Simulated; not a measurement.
# Al4B4O12Fe, r2SCAN: a self-consistent calculation at fixed positions

Program: an electronic-structure code (development build), plane waves with its own PAW datasets. The cell is a crystal's, with a point defect. It was generated, and needn't be a real material.

## Input

Lengths are in Å, energies in eV and positions fractional. Keys for the starting density, mixing and convergence are left out.

```yaml
crystal:
  lattice:
    - [6.920706, 3.970289, -0.031188]
    - [-2.300279, 3.958817, 0.042133]
    - [-2.341218, 1.345904, 4.71816]
  atoms:
    - { symbol: Al, position: [0.974864, 0.005353, 0.005866] }
    - { symbol: Al, position: [0.493764, 0.563045, 0.97329] }
    - { symbol: Al, position: [0.250177, 0.273942, 0.517979] }
    - { symbol: Al, position: [0.732885, 0.748238, 0.481739] }
    - { symbol: B, position: [0.131197, 0.59782, 0.787711] }
    - { symbol: B, position: [0.621368, 0.123247, 0.763756] }
    - { symbol: B, position: [0.367906, 0.803997, 0.243374] }
    - { symbol: B, position: [0.891175, 0.344191, 0.291933] }
    - { symbol: O, position: [0.456038, 0.251081, 0.745093] }
    - { symbol: O, position: [0.994482, 0.808422, 0.734985] }
    - { symbol: O, position: [0.115469, 0.325407, 0.719637] }
    - { symbol: O, position: [0.622505, 0.821713, 0.721359] }
    - { symbol: O, position: [0.289006, 0.783131, 0.775145] }
    - { symbol: O, position: [0.777042, 0.249267, 0.737464] }
    - { symbol: O, position: [0.013239, 0.23325, 0.243364] }
    - { symbol: O, position: [0.522449, 0.714247, 0.239333] }
    - { symbol: O, position: [0.36792, 0.216518, 0.228991] }
    - { symbol: O, position: [0.882063, 0.690737, 0.238784] }
    - { symbol: O, position: [0.212134, 0.761367, 0.229811] }
    - { symbol: O, position: [0.70653, 0.207655, 0.225337] }
    - { symbol: Fe, position: [0.403936, 0.901874, 0.551522] }
kpoints:
  mp_grid: { grid: [3, 5, 4], shift: [0.5, 0.0, 0.0] }
magnetization:
  spin_polarized: false
scf:
  occupations: { method: fermi_dirac, width: 0.1065 }
  lower_state_search: "off"
hamiltonian:
  pseudopotentials: { kind: paw }
  xc: r2scan
basis:
  ecutwfc: 500
```

## Result

- Free energy: -14105.1031 eV per cell, -671.6716 eV per atom (its zero depends on the PAW datasets)
- Energy extrapolated to zero smearing: -14105.0856 eV per cell
- Valence electrons: 112
- k-points at the start of the run: 31
- Spin: not polarised

Electrons near each atom are the smooth valence density's integral over a sphere (radii in Å: Al 1.40, B 1.15, O 0.95, Fe 1.40). The spheres may overlap, only waves up to 11 Å⁻¹ are summed, and the values aren't ionic charges.

| Atom | Electrons |
|---|---|
| Al 1 | 3.50 |
| Al 2 | 4.08 |
| Al 3 | 3.92 |
| Al 4 | 2.92 |
| B 5 | 4.71 |
| B 6 | 4.78 |
| B 7 | 5.65 |
| B 8 | 4.89 |
| O 9 | 5.99 |
| O 10 | 5.95 |
| O 11 | 5.94 |
| O 12 | 6.08 |
| O 13 | 6.20 |
| O 14 | 6.00 |
| O 15 | 6.09 |
| O 16 | 6.10 |
| O 17 | 5.92 |
| O 18 | 5.95 |
| O 19 | 6.09 |
| O 20 | 5.81 |
| Fe 21 | 19.53 |

Long-wave Fourier components of the smooth valence density, as the integral over the cell of the density times exp(-iG·r), in electrons:

| h k l | d, Å | Re | Im |
|---|---|---|---|
| 1 0 0 | 7.660 | -12.5 | -9.99 |
| 0 0 1 | 4.691 | -12.0 | 4.33 |
| 1 0 -1 | 4.617 | 6.04 | 10.1 |
| 0 1 1 | 4.144 | -11.3 | 0.15 |
| 0 1 0 | 4.085 | 13.3 | 7.48 |
| 1 -1 -1 | 3.850 | 11.3 | 3.87 |
| 2 0 0 | 3.830 | 6.78 | 12.5 |
| 1 1 0 | 3.801 | -2.46 | -10.9 |
| 1 0 1 | 3.580 | 12.0 | 1.54 |
| 2 0 -1 | 3.482 | -10.8 | -10.5 |
| 1 1 1 | 3.470 | 2.54 | 9.18 |
| 1 -1 0 | 3.435 | -21.1 | 2.50 |
| 2 -1 -1 | 3.004 | -5.50 | -9.65 |
| 2 1 0 | 2.981 | -2.76 | 11.2 |

This state isn't known to be the ground state. Spin polarisation was switched off, and a magnetic state may lie much lower.
